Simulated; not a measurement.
# LuBrBi2O4, PBE with spin-orbit coupling: a self-consistent calculation at fixed positions

Program: an electronic-structure code (development build), plane waves with its own PAW datasets. The cell is a known structure type with other elements put in, at an estimated volume. It was generated, and needn't be a real material.

## Input

Lengths are in Å, energies in eV and positions fractional. Keys for the starting density, mixing and convergence are left out.

```yaml
crystal:
  lattice:
    - [3.829743, 0.0, 0.0]
    - [0.0, 3.829743, 0.0]
    - [0.0, 0.0, 9.043368]
  atoms:
    - { symbol: Lu, position: [0.0, 0.0, 0.0] }
    - { symbol: Br, position: [0.0, 0.0, 0.5] }
    - { symbol: Bi, position: [0.5, 0.5, 0.7277] }
    - { symbol: Bi, position: [0.5, 0.5, 0.2723] }
    - { symbol: O, position: [0.5, 0.0, 0.85] }
    - { symbol: O, position: [0.0, 0.5, 0.85] }
    - { symbol: O, position: [0.5, 0.0, 0.15] }
    - { symbol: O, position: [0.0, 0.5, 0.15] }
kpoints:
  mp_grid: { grid: [5, 5, 2], shift: [0.0, 0.0, 0.0] }
magnetization:
  noncollinear: true
  spin_orbit: true
scf:
  occupations: { method: fermi_dirac }
hamiltonian:
  pseudopotentials: { kind: paw_fr }
  xc: pbe
basis:
  ecutwfc: 420
```

## Result

- Free energy: -44684.3757 eV per cell, -5585.5470 eV per atom (its zero depends on the PAW datasets)
- Energy extrapolated to zero smearing: -44684.3756 eV per cell
- Valence electrons: 86
- k-points at the start of the run: 12
- Spin: spinor wavefunctions, with every site's spin moment under 0.01 μB

Electrons near each atom are the smooth valence density's integral over a sphere (radii in Å: Lu 1.40, Br 1.40, Bi 1.40, O 0.95). The spheres may overlap, only waves up to 11 Å⁻¹ are summed, and the values aren't ionic charges.

| Atom | Electrons |
|---|---|
| Lu 1 | 22.94 |
| Br 2 | 6.08 |
| Bi 3 | 12.82 |
| Bi 4 | 12.82 |
| O 5 | 5.71 |
| O 6 | 5.71 |
| O 7 | 5.71 |
| O 8 | 5.71 |

Long-wave Fourier components of the smooth valence density, as its integral over the cell times exp(-iG·r), in electrons:

| h k l | d, Å | Re | Im |
|---|---|---|---|
| 0 0 1 | 9.043 | 27.2 | 0.00 |
| 0 0 2 | 4.522 | -2.00 | 0.00 |
| 0 1 0 | 3.830 | 4.15 | 0.00 |
| 1 0 0 | 3.830 | 4.15 | 0.00 |
| 0 1 1 | 3.526 | 17.7 | 0.00 |
| 0 1 -1 | 3.526 | 17.7 | 0.00 |
| 1 0 1 | 3.526 | 17.7 | 0.00 |
| 1 0 -1 | 3.526 | 17.7 | 0.00 |
| 0 0 3 | 3.014 | 3.61 | 0.00 |
| 0 1 2 | 2.922 | 34.4 | 0.00 |
| 0 1 -2 | 2.922 | 34.4 | 0.00 |
| 1 0 2 | 2.922 | 34.4 | 0.00 |
| 1 0 -2 | 2.922 | 34.4 | 0.00 |
| 1 1 0 | 2.708 | 15.6 | 0.00 |

This state isn't known to be the ground state.
